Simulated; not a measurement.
# Au2Tl2Cl8, r2SCAN: a self-consistent calculation at fixed positions

Program: an electronic-structure code (development build), plane waves with its own PAW datasets. The cell is strained, with displaced atoms. It was generated, and needn't be a real material.

## Input

Lengths are in Å, energies in eV and positions fractional. Keys for the starting density, mixing and convergence are left out.

```yaml
crystal:
  lattice:
    - [-0.008634, 5.753615, -0.035318]
    - [6.140169, -2.885922, 0.095629]
    - [1.903302, 0.054391, -9.713899]
  atoms:
    - { symbol: Au, position: [0.999322, 0.496375, 0.500129] }
    - { symbol: Au, position: [0.489298, 0.485873, 0.968225] }
    - { symbol: Tl, position: [0.245673, 0.031301, 0.749881] }
    - { symbol: Tl, position: [0.725288, 0.004246, 0.2629] }
    - { symbol: Cl, position: [0.812781, 0.117761, 0.570306] }
    - { symbol: Cl, position: [0.666976, 0.849559, 0.945688] }
    - { symbol: Cl, position: [0.184742, 0.848909, 0.42746] }
    - { symbol: Cl, position: [0.339257, 0.153959, 0.081219] }
    - { symbol: Cl, position: [0.695921, 0.551117, 0.68829] }
    - { symbol: Cl, position: [0.200841, 0.405947, 0.840219] }
    - { symbol: Cl, position: [0.347514, 0.501691, 0.359784] }
    - { symbol: Cl, position: [0.754119, 0.509125, 0.17393] }
kpoints:
  mp_grid: { grid: [4, 3, 2], shift: [0.5, 0.0, 0.5] }
magnetization:
  spin_polarized: false
scf:
  occupations: { method: methfessel_paxton, width: 0.041 }
  lower_state_search: "off"
hamiltonian:
  pseudopotentials: { kind: paw }
  xc: r2scan
basis:
  ecutwfc: 500
```

## Result

- Free energy: -57918.3599 eV per cell, -4826.5300 eV per atom (its zero depends on the PAW datasets)
- Energy extrapolated to zero smearing: -57918.3599 eV per cell
- Valence electrons: 120
- k-points at the start of the run: 12
- Spin: not polarised

Electrons near each atom are the smooth valence density's integral over a sphere (radii in Å: Au 1.40, Tl 1.40, Cl 1.28). The spheres may overlap, only waves up to 11 Å⁻¹ are summed, and the values aren't ionic charges.

| Atom | Electrons |
|---|---|
| Au 1 | 17.93 |
| Au 2 | 18.41 |
| Tl 3 | 11.11 |
| Tl 4 | 11.11 |
| Cl 5 | 6.24 |
| Cl 6 | 6.32 |
| Cl 7 | 6.35 |
| Cl 8 | 6.38 |
| Cl 9 | 6.11 |
| Cl 10 | 6.53 |
| Cl 11 | 6.12 |
| Cl 12 | 6.14 |

Long-wave Fourier components of the smooth valence density, as its integral over the cell times exp(-iG·r), in electrons:

| h k l | d, Å | Re | Im |
|---|---|---|---|
| 0 0 1 | 9.737 | -1.38 | 3.24 |
| 0 1 0 | 6.036 | -19.3 | -4.43 |
| 0 1 1 | 5.601 | 2.49 | -6.72 |
| 1 -1 0 | 5.204 | 8.45 | 0.41 |
| 1 0 0 | 5.183 | -5.79 | 0.07 |
| 0 0 2 | 4.868 | 13.5 | 8.29 |
| 0 1 -1 | 4.761 | -3.65 | -0.61 |
| 1 0 1 | 4.752 | -22.7 | 0.18 |
| 1 -1 -1 | 4.723 | 26.7 | -11.2 |
| 1 -1 1 | 4.468 | 44.0 | 6.23 |
| 1 0 -1 | 4.417 | -46.0 | -1.87 |
| 0 1 2 | 4.174 | -36.2 | -4.67 |
| 1 0 2 | 3.716 | 16.0 | -7.71 |
| 1 -1 -2 | 3.680 | 10.0 | -1.61 |

This state isn't known to be the ground state.
